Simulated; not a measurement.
# F8, PBE: a self-consistent calculation at fixed positions

Program: an electronic-structure code (development build), plane waves with its own PAW datasets. The cell is strained, with displaced atoms. It was generated, and needn't be a real material.

## Input

Lengths are in Å, energies in eV and positions fractional. Keys for the starting density, mixing and convergence are left out.

```yaml
crystal:
  lattice:
    - [2.76844, 5.007929, 0.03887]
    - [2.678872, -1.619246, -0.011407]
    - [-0.003077, -0.055794, -7.217421]
  atoms:
    - { symbol: F, position: [0.290599, 0.249344, 0.896124] }
    - { symbol: F, position: [0.798893, 0.771457, 0.893071] }
    - { symbol: F, position: [0.014172, 0.423693, 0.603656] }
    - { symbol: F, position: [0.505041, 0.896145, 0.606159] }
    - { symbol: F, position: [0.197894, 0.225508, 0.088413] }
    - { symbol: F, position: [0.706014, 0.728344, 0.101293] }
    - { symbol: F, position: [0.476243, 0.094667, 0.393988] }
    - { symbol: F, position: [0.981384, 0.590085, 0.402992] }
kpoints:
  mp_grid: { grid: [3, 6, 3], shift: [0.5, 0.0, 0.5] }
magnetization:
  spin_polarized: false
scf:
  occupations: { method: fermi_dirac }
  lower_state_search: "off"
hamiltonian:
  pseudopotentials: { kind: paw }
  xc: pbe
basis:
  ecutwfc: 420
```

## Result

- Free energy: -6443.5270 eV per cell, -805.4409 eV per atom (its zero depends on the PAW datasets)
- Energy extrapolated to zero smearing: -6443.5220 eV per cell
- Valence electrons: 56
- k-points at the start of the run: 28
- Spin: not polarised

Electrons near each atom are the smooth valence density's integral over a sphere (radii in Å: F 0.96). The spheres may overlap, only waves up to 11 Å⁻¹ are summed, and the values aren't ionic charges.

| Atom | Electrons |
|---|---|
| F 1 | 6.48 |
| F 2 | 6.38 |
| F 3 | 6.43 |
| F 4 | 6.36 |
| F 5 | 6.48 |
| F 6 | 6.38 |
| F 7 | 6.36 |
| F 8 | 6.43 |

Long-wave Fourier components of the smooth valence density, as its integral over the cell times exp(-iG·r), in electrons:

| h k l | d, Å | Re | Im |
|---|---|---|---|
| 0 0 1 | 7.217 | 0.26 | 0.94 |
| 1 0 0 | 5.718 | 0.62 | -0.55 |
| 1 0 -1 | 4.511 | -0.16 | -0.24 |
| 1 0 1 | 4.452 | 0.76 | 0.44 |
| 0 0 2 | 3.608 | 13.2 | 0.35 |
| 0 1 0 | 3.128 | 0.27 | 0.62 |
| 1 0 -2 | 3.070 | 0.77 | -1.02 |
| 1 0 2 | 3.033 | 1.35 | -0.94 |
| 0 1 1 | 2.877 | 0.89 | -0.82 |
| 0 1 -1 | 2.863 | 1.67 | -0.92 |
| 2 0 0 | 2.859 | 2.83 | 1.09 |
| 1 -1 0 | 2.790 | 3.87 | -1.26 |
| 1 1 0 | 2.700 | -35.2 | -1.39 |
| 2 0 -1 | 2.670 | -24.2 | -1.37 |

This state isn't known to be the ground state.
